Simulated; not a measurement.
# Lu4Ru4B8, PBE: a self-consistent calculation at fixed positions

Program: an electronic-structure code (development build), plane waves with its own PAW datasets. The cell is a known structure type with other elements put in, then strained and with its atoms displaced. It was generated, and needn't be a real material.

## Input

Lengths are in Å, energies in eV and positions fractional. Keys for the starting density, mixing and convergence are left out.

```yaml
crystal:
  lattice:
    - [5.816246, -0.012898, -0.02427]
    - [-0.01161, 5.199213, 0.00914]
    - [-0.026255, 0.010984, 6.229004]
  atoms:
    - { symbol: Lu, position: [0.008239, 0.253619, 0.163591] }
    - { symbol: Lu, position: [0.481389, 0.743877, 0.667069] }
    - { symbol: Lu, position: [0.511832, 0.247481, 0.329647] }
    - { symbol: Lu, position: [0.987988, 0.749775, 0.834075] }
    - { symbol: Ru, position: [0.180372, 0.253513, 0.676739] }
    - { symbol: Ru, position: [0.324068, 0.760422, 0.182167] }
    - { symbol: Ru, position: [0.683452, 0.253183, 0.815886] }
    - { symbol: Ru, position: [0.818392, 0.751897, 0.31448] }
    - { symbol: B, position: [0.356461, 0.090481, 0.963826] }
    - { symbol: B, position: [0.135706, 0.909053, 0.463291] }
    - { symbol: B, position: [0.859984, 0.413378, 0.532922] }
    - { symbol: B, position: [0.642607, 0.58264, 0.038458] }
    - { symbol: B, position: [0.638119, 0.918524, 0.033873] }
    - { symbol: B, position: [0.856029, 0.076423, 0.536154] }
    - { symbol: B, position: [0.143807, 0.579819, 0.461114] }
    - { symbol: B, position: [0.353859, 0.416756, 0.964984] }
kpoints:
  mp_grid: { grid: [3, 4, 3], shift: [0.0, 0.5, 0.5] }
magnetization:
  spin_polarized: false
scf:
  occupations: { method: fermi_dirac }
  lower_state_search: "off"
hamiltonian:
  pseudopotentials: { kind: paw }
  xc: pbe
basis:
  ecutwfc: 420
```

## Result

- Free energy: -83701.9196 eV per cell, -5231.3700 eV per atom (its zero depends on the PAW datasets)
- Energy extrapolated to zero smearing: -83701.7800 eV per cell
- Valence electrons: 188
- k-points at the start of the run: 18
- Spin: not polarised

Electrons near each atom are the smooth valence density's integral over a sphere (radii in Å: Lu 1.40, Ru 1.40, B 1.15). The spheres may overlap, only waves up to 11 Å⁻¹ are summed, and the values aren't ionic charges.

| Atom | Electrons |
|---|---|
| Lu 1 | 23.18 |
| Lu 2 | 23.17 |
| Lu 3 | 23.19 |
| Lu 4 | 23.17 |
| Ru 5 | 15.56 |
| Ru 6 | 15.55 |
| Ru 7 | 15.52 |
| Ru 8 | 15.58 |
| B 9 | 3.26 |
| B 10 | 3.26 |
| B 11 | 3.22 |
| B 12 | 3.22 |
| B 13 | 3.24 |
| B 14 | 3.22 |
| B 15 | 3.26 |
| B 16 | 3.22 |

Long-wave Fourier components of the smooth valence density, as its integral over the cell times exp(-iG·r), in electrons:

| h k l | d, Å | Re | Im |
|---|---|---|---|
| 0 0 1 | 6.229 | 0.65 | -0.44 |
| 1 0 0 | 5.816 | -0.01 | -0.14 |
| 0 1 0 | 5.199 | -0.60 | -0.06 |
| 1 0 -1 | 4.269 | 20.6 | 0.30 |
| 1 0 1 | 4.233 | 22.9 | 1.87 |
| 0 1 1 | 3.998 | -23.4 | -1.81 |
| 0 1 -1 | 3.985 | 23.9 | 1.68 |
| 1 -1 0 | 3.885 | -1.42 | 0.21 |
| 1 1 0 | 3.868 | 0.74 | -0.60 |
| 1 -1 -1 | 3.308 | -7.67 | -1.33 |
| 1 1 -1 | 3.290 | 7.62 | -2.74 |
| 1 -1 1 | 3.284 | -9.09 | 0.03 |
| 1 1 1 | 3.281 | 6.89 | 1.55 |
| 0 0 2 | 3.114 | -50.8 | -1.42 |

This state isn't known to be the ground state.
